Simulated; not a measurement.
# Zn15S16, PBE: a self-consistent calculation at fixed positions

Program: an electronic-structure code (development build), plane waves with its own PAW datasets. The cell is a crystal's, with a point defect. It was generated, and needn't be a real material.

## Input

Lengths are in Å, energies in eV and positions fractional. Keys for the starting density, mixing and convergence are left out.

```yaml
crystal:
  lattice:
    - [-5.41608438, 5.41608438, 5.41608438]
    - [5.41608438, -5.41608438, 5.41608438]
    - [5.41608438, 5.41608438, -5.41608438]
  atoms:
    - { symbol: Zn, position: [0.0, 0.25, 0.75] }
    - { symbol: Zn, position: [0.0, 0.5, 0.5] }
    - { symbol: Zn, position: [0.0, 0.75, 0.25] }
    - { symbol: Zn, position: [0.25, 0.0, 0.75] }
    - { symbol: Zn, position: [0.25, 0.25, 0.5] }
    - { symbol: Zn, position: [0.25, 0.5, 0.25] }
    - { symbol: Zn, position: [0.25, 0.75, 0.0] }
    - { symbol: Zn, position: [0.5, 0.0, 0.5] }
    - { symbol: Zn, position: [0.5, 0.25, 0.25] }
    - { symbol: Zn, position: [0.5, 0.5, 0.0] }
    - { symbol: Zn, position: [0.5, 0.75, 0.75] }
    - { symbol: Zn, position: [0.75, 0.0, 0.25] }
    - { symbol: Zn, position: [0.75, 0.25, 0.0] }
    - { symbol: Zn, position: [0.75, 0.5, 0.75] }
    - { symbol: Zn, position: [0.75, 0.75, 0.5] }
    - { symbol: S, position: [0.25, 0.25, 0.25], spin: 0.25 }
    - { symbol: S, position: [0.25, 0.5, 0.0] }
    - { symbol: S, position: [0.25, 0.75, 0.75] }
    - { symbol: S, position: [0.25, 0.0, 0.5] }
    - { symbol: S, position: [0.5, 0.25, 0.0] }
    - { symbol: S, position: [0.5, 0.5, 0.75] }
    - { symbol: S, position: [0.5, 0.75, 0.5] }
    - { symbol: S, position: [0.5, 0.0, 0.25] }
    - { symbol: S, position: [0.75, 0.25, 0.75] }
    - { symbol: S, position: [0.75, 0.5, 0.5] }
    - { symbol: S, position: [0.75, 0.75, 0.25] }
    - { symbol: S, position: [0.75, 0.0, 0.0], spin: 0.25 }
    - { symbol: S, position: [0.0, 0.25, 0.5] }
    - { symbol: S, position: [0.0, 0.5, 0.25] }
    - { symbol: S, position: [0.0, 0.75, 0.0], spin: 0.25 }
    - { symbol: S, position: [0.0, 0.0, 0.75], spin: 0.25 }
kpoints:
  mp_grid: { grid: [3, 3, 3], shift: [0.5, 0.5, 0.5] }
magnetization:
  spin_polarized: true
scf:
  occupations: { method: fermi_dirac }
hamiltonian:
  pseudopotentials: { kind: paw }
  xc: pbe
basis:
  ecutwfc: 420
total_charge: -1
```

## Result

- Free energy: -64235.3778 eV per cell, -2072.1090 eV per atom (its zero depends on the PAW datasets)
- Energy extrapolated to zero smearing: -64235.2655 eV per cell
- Valence electrons: 277
- k-points at the start of the run: 4
- Spin: collinear, with every site's spin moment under 0.01 μB

Electrons near each atom are the smooth valence density's integral over a sphere (radii in Å: Zn 1.40, S 1.32). The spheres may overlap, only waves up to 11 Å⁻¹ are summed, and the values aren't ionic charges.

| Atom | Electrons |
|---|---|
| Zn 1 | 11.45 |
| Zn 2 | 11.45 |
| Zn 3 | 11.45 |
| Zn 4 | 11.45 |
| Zn 5 | 11.45 |
| Zn 6 | 11.45 |
| Zn 7 | 11.45 |
| Zn 8 | 11.45 |
| Zn 9 | 11.45 |
| Zn 10 | 11.45 |
| Zn 11 | 11.45 |
| Zn 12 | 11.45 |
| Zn 13 | 11.45 |
| Zn 14 | 11.45 |
| Zn 15 | 11.45 |
| S 16 | 5.33 |
| S 17 | 5.46 |
| S 18 | 5.46 |
| S 19 | 5.46 |
| S 20 | 5.46 |
| S 21 | 5.46 |
| S 22 | 5.46 |
| S 23 | 5.46 |
| S 24 | 5.46 |
| S 25 | 5.46 |
| S 26 | 5.46 |
| S 27 | 5.33 |
| S 28 | 5.46 |
| S 29 | 5.46 |
| S 30 | 5.33 |
| S 31 | 5.33 |

Long-wave Fourier components of the smooth valence density, as its integral over the cell times exp(-iG·r), in electrons:

| h k l | d, Å | Re | Im |
|---|---|---|---|
| 0 0 1 | 7.660 | -11.0 | 0.00 |
| 0 1 0 | 7.660 | -11.0 | 0.00 |
| 0 1 -1 | 7.660 | -11.0 | 0.00 |
| 1 0 0 | 7.660 | -11.0 | 0.00 |
| 1 0 -1 | 7.660 | -11.0 | 0.00 |
| 1 -1 0 | 7.660 | -11.0 | 0.00 |
| 1 1 -1 | 5.416 | -10.5 | 0.00 |
| 1 -1 1 | 5.416 | -10.5 | 0.00 |
| 1 -1 -1 | 5.416 | -10.5 | 0.00 |
| 2 0 -1 | 4.422 | -9.82 | -0.12 |
| 0 1 1 | 4.422 | -9.82 | 0.12 |
| 0 1 -2 | 4.422 | -9.82 | 0.12 |
| 0 2 -1 | 4.422 | -9.82 | -0.12 |
| 1 0 1 | 4.422 | -9.82 | 0.12 |

This state isn't known to be the ground state.
